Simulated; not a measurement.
# NaSb2As2, r2SCAN: a self-consistent calculation at fixed positions

Program: an electronic-structure code (development build), plane waves with its own PAW datasets. The cell is a known structure type with other elements put in, at an estimated volume. It was generated, and needn't be a real material.

## Input

Lengths are in Å, energies in eV and positions fractional. Keys for the starting density, mixing and convergence are left out.

```yaml
crystal:
  lattice:
    - [4.118376, 0.0, 0.0]
    - [-2.059188, 3.56662, 0.0]
    - [-2.059188, 1.18887, 9.451559]
  atoms:
    - { symbol: Na, position: [0.0, 0.0, 0.0] }
    - { symbol: Sb, position: [0.2103, 0.7897, 0.6309] }
    - { symbol: Sb, position: [0.7897, 0.2103, 0.3691] }
    - { symbol: As, position: [0.4074, 0.5926, 0.2222] }
    - { symbol: As, position: [0.5926, 0.4074, 0.7778] }
kpoints:
  mp_grid: { grid: [5, 5, 2], shift: [0.5, 0.5, 0.5] }
magnetization:
  spin_polarized: false
scf:
  occupations: { method: fermi_dirac }
  lower_state_search: "off"
hamiltonian:
  pseudopotentials: { kind: paw }
  xc: r2scan
basis:
  ecutwfc: 500
```

## Result

- Free energy: -24216.6097 eV per cell, -4843.3219 eV per atom (its zero depends on the PAW datasets)
- Energy extrapolated to zero smearing: -24216.5608 eV per cell
- Valence electrons: 69
- k-points at the start of the run: 15
- Spin: not polarised

Electrons near each atom are the smooth valence density's integral over a sphere (radii in Å: Na 1.40, Sb 1.40, As 1.40). The spheres may overlap, only waves up to 11 Å⁻¹ are summed, and the values aren't ionic charges.

| Atom | Electrons |
|---|---|
| Na 1 | 8.21 |
| Sb 2 | 12.99 |
| Sb 3 | 12.99 |
| As 4 | 13.99 |
| As 5 | 13.99 |

Long-wave Fourier components of the smooth valence density, as its integral over the cell times exp(-iG·r), in electrons:

| h k l | d, Å | Re | Im |
|---|---|---|---|
| 0 0 1 | 9.452 | -5.55 | 0.00 |
| 0 0 2 | 4.726 | -17.6 | 0.00 |
| 1 0 0 | 3.539 | -6.58 | 0.00 |
| 0 1 0 | 3.539 | -6.58 | 0.00 |
| 1 -1 -1 | 3.539 | -6.62 | 0.00 |
| 1 0 -1 | 3.459 | -1.62 | 0.00 |
| 1 -1 0 | 3.459 | -1.63 | 0.00 |
| 0 1 1 | 3.459 | -1.62 | 0.00 |
| 1 0 1 | 3.186 | 2.43 | 0.00 |
| 1 -1 -2 | 3.186 | 2.44 | 0.00 |
| 0 1 -1 | 3.186 | 2.43 | 0.00 |
| 0 0 3 | 3.151 | 10.7 | 0.00 |
| 1 0 -2 | 3.019 | 43.1 | 0.00 |
| 1 -1 1 | 3.019 | 43.2 | 0.00 |

This state isn't known to be the ground state.
